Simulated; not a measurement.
# Y4F4Se4, r2SCAN: a self-consistent calculation at fixed positions

Program: an electronic-structure code (development build), plane waves with its own PAW datasets. The cell is a known structure type with other elements put in, at an estimated volume. It was generated, and needn't be a real material.

## Input

Lengths are in Å, energies in eV and positions fractional. Keys for the starting density, mixing and convergence are left out.

```yaml
crystal:
  lattice:
    - [4.179592, 0.0, 0.0]
    - [-2.089796, 3.619635, 0.0]
    - [0.0, 0.0, 17.197889]
  atoms:
    - { symbol: "Y", position: [0.3333, 0.6667, 0.25] }
    - { symbol: "Y", position: [0.6666, 0.3333, 0.75] }
    - { symbol: F, position: [0.3333, 0.6667, 0.75] }
    - { symbol: F, position: [0.6666, 0.3333, 0.25] }
    - { symbol: Se, position: [0.3333, 0.6667, 0.08523] }
    - { symbol: Se, position: [0.6666, 0.3333, 0.58523] }
    - { symbol: Se, position: [0.3333, 0.6667, 0.41477] }
    - { symbol: Se, position: [0.6667, 0.3334, 0.91477] }
    - { symbol: F, position: [0.0, 0.0, 0.25] }
    - { symbol: F, position: [0.0, 0.0, 0.75] }
    - { symbol: "Y", position: [0.0, 0.0, 0.0] }
    - { symbol: "Y", position: [0.0, 0.0, 0.5] }
kpoints:
  mp_grid: { grid: [5, 5, 1], shift: [0.0, 0.0, 0.5] }
magnetization:
  spin_polarized: false
scf:
  occupations: { method: methfessel_paxton, width: 0.1433 }
  lower_state_search: "off"
hamiltonian:
  pseudopotentials: { kind: paw }
  xc: r2scan
basis:
  ecutwfc: 500
```

## Result

- Free energy: -40616.7670 eV per cell, -3384.7306 eV per atom (its zero depends on the PAW datasets)
- Energy extrapolated to zero smearing: -40616.7670 eV per cell
- Valence electrons: 136
- k-points at the start of the run: 13
- Spin: not polarised

Electrons near each atom are the smooth valence density's integral over a sphere (radii in Å: Y 1.40, F 0.96, Se 1.40). The spheres may overlap, only waves up to 11 Å⁻¹ are summed, and the values aren't ionic charges.

| Atom | Electrons |
|---|---|
| Y 1 | 8.61 |
| Y 2 | 8.61 |
| F 3 | 6.75 |
| F 4 | 6.75 |
| Se 5 | 15.24 |
| Se 6 | 15.24 |
| Se 7 | 15.24 |
| Se 8 | 15.24 |
| F 9 | 6.75 |
| F 10 | 6.75 |
| Y 11 | 8.79 |
| Y 12 | 8.79 |

Long-wave Fourier components of the smooth valence density, as the integral over the cell of the density times exp(-iG·r), in electrons:

| h k l | d, Å | Re | Im |
|---|---|---|---|
| 0 0 2 | 8.599 | 1.93 | 0.00 |
| 0 0 4 | 4.300 | 25.1 | 0.00 |
| 0 1 0 | 3.620 | -12.2 | 0.00 |
| 1 0 0 | 3.620 | -12.2 | -0.01 |
| 1 -1 0 | 3.620 | -12.2 | -0.01 |
| 0 1 1 | 3.542 | 21.6 | 0.00 |
| 0 1 -1 | 3.542 | -21.6 | 0.01 |
| 1 0 1 | 3.542 | -21.6 | 0.00 |
| 1 0 -1 | 3.542 | 21.6 | 0.01 |
| 1 -1 1 | 3.542 | 21.6 | 0.01 |
| 1 -1 -1 | 3.542 | -21.6 | -0.01 |
| 0 1 2 | 3.336 | 0.30 | 0.00 |
| 0 1 -2 | 3.336 | 0.31 | 0.01 |
| 1 0 2 | 3.336 | 0.31 | 0.01 |

This state isn't known to be the ground state.
